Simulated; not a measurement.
# BrBi2O4Yb, r2SCAN: a self-consistent calculation at fixed positions

Program: an electronic-structure code (development build), plane waves with its own PAW datasets. The cell matches entry 1526529 of the Crystallography Open Database, at 1.029 times its volume per atom.

## Input

Lengths are in Å, energies in eV and positions fractional. Keys for the starting density, mixing and convergence are left out.

```yaml
crystal:
  lattice:
    - [3.88576522, 0.0, 0.0]
    - [0.0, 3.88576522, 0.0]
    - [0.0, 0.0, 9.21744823]
  atoms:
    - { symbol: Br, position: [0.0, 0.0, 0.5] }
    - { symbol: Bi, position: [0.5, 0.5, 0.7293] }
    - { symbol: Bi, position: [0.5, 0.5, 0.2707] }
    - { symbol: O, position: [0.5, 0.0, 0.851] }
    - { symbol: O, position: [0.0, 0.5, 0.851] }
    - { symbol: O, position: [0.5, 0.0, 0.149] }
    - { symbol: O, position: [0.0, 0.5, 0.149] }
    - { symbol: Yb, position: [0.0, 0.0, 0.0] }
kpoints:
  mp_grid: { grid: [5, 5, 2], shift: [0.5, 0.5, 0.5] }
magnetization:
  spin_polarized: true
scf:
  occupations: { method: fermi_dirac }
hamiltonian:
  pseudopotentials: { kind: paw }
  xc: r2scan
basis:
  ecutwfc: 500
```

## Result

- Free energy: -43701.0060 eV per cell, -5462.6257 eV per atom (its zero depends on the PAW datasets)
- Energy extrapolated to zero smearing: -43701.0012 eV per cell
- Valence electrons: 85
- k-points at the start of the run: 6
- Spin: collinear
- Total spin moment of the cell: about 1.0 μB

Electrons near each atom are the smooth valence density's integral over a sphere (radii in Å: Br 1.40, Bi 1.40, O 0.95, Yb 1.40). The spheres may overlap, only waves up to 11 Å⁻¹ are summed, and the values aren't ionic charges. The spin moments are the program's own, from other spheres that don't overlap.

| Atom | Electrons | Spin moment, μB |
|---|---|---|
| Br 1 | 6.10 | 0.00 |
| Bi 2 | 12.69 | 0.00 |
| Bi 3 | 12.69 | 0.00 |
| O 4 | 5.72 | 0.03 |
| O 5 | 5.72 | 0.03 |
| O 6 | 5.72 | 0.03 |
| O 7 | 5.72 | 0.03 |
| Yb 8 | 21.90 | 0.90 |

Long-wave Fourier components of the smooth valence density, as its integral over the cell times exp(-iG·r), in electrons:

| h k l | d, Å | Re | Im |
|---|---|---|---|
| 0 0 1 | 9.217 | 26.6 | 0.00 |
| 0 0 2 | 4.609 | -2.83 | 0.00 |
| 0 1 0 | 3.886 | 3.27 | 0.00 |
| 1 0 0 | 3.886 | 3.27 | 0.00 |
| 0 1 1 | 3.581 | 16.6 | 0.00 |
| 0 1 -1 | 3.581 | 16.6 | 0.00 |
| 1 0 1 | 3.581 | 16.6 | 0.00 |
| 1 0 -1 | 3.581 | 16.6 | 0.00 |
| 0 0 3 | 3.072 | 2.24 | 0.00 |
| 0 1 2 | 2.971 | 34.0 | 0.00 |
| 0 1 -2 | 2.971 | 34.0 | 0.00 |
| 1 0 2 | 2.971 | 34.0 | 0.00 |
| 1 0 -2 | 2.971 | 34.0 | 0.00 |
| 1 1 0 | 2.748 | 14.9 | 0.00 |

This state isn't known to be the ground state.
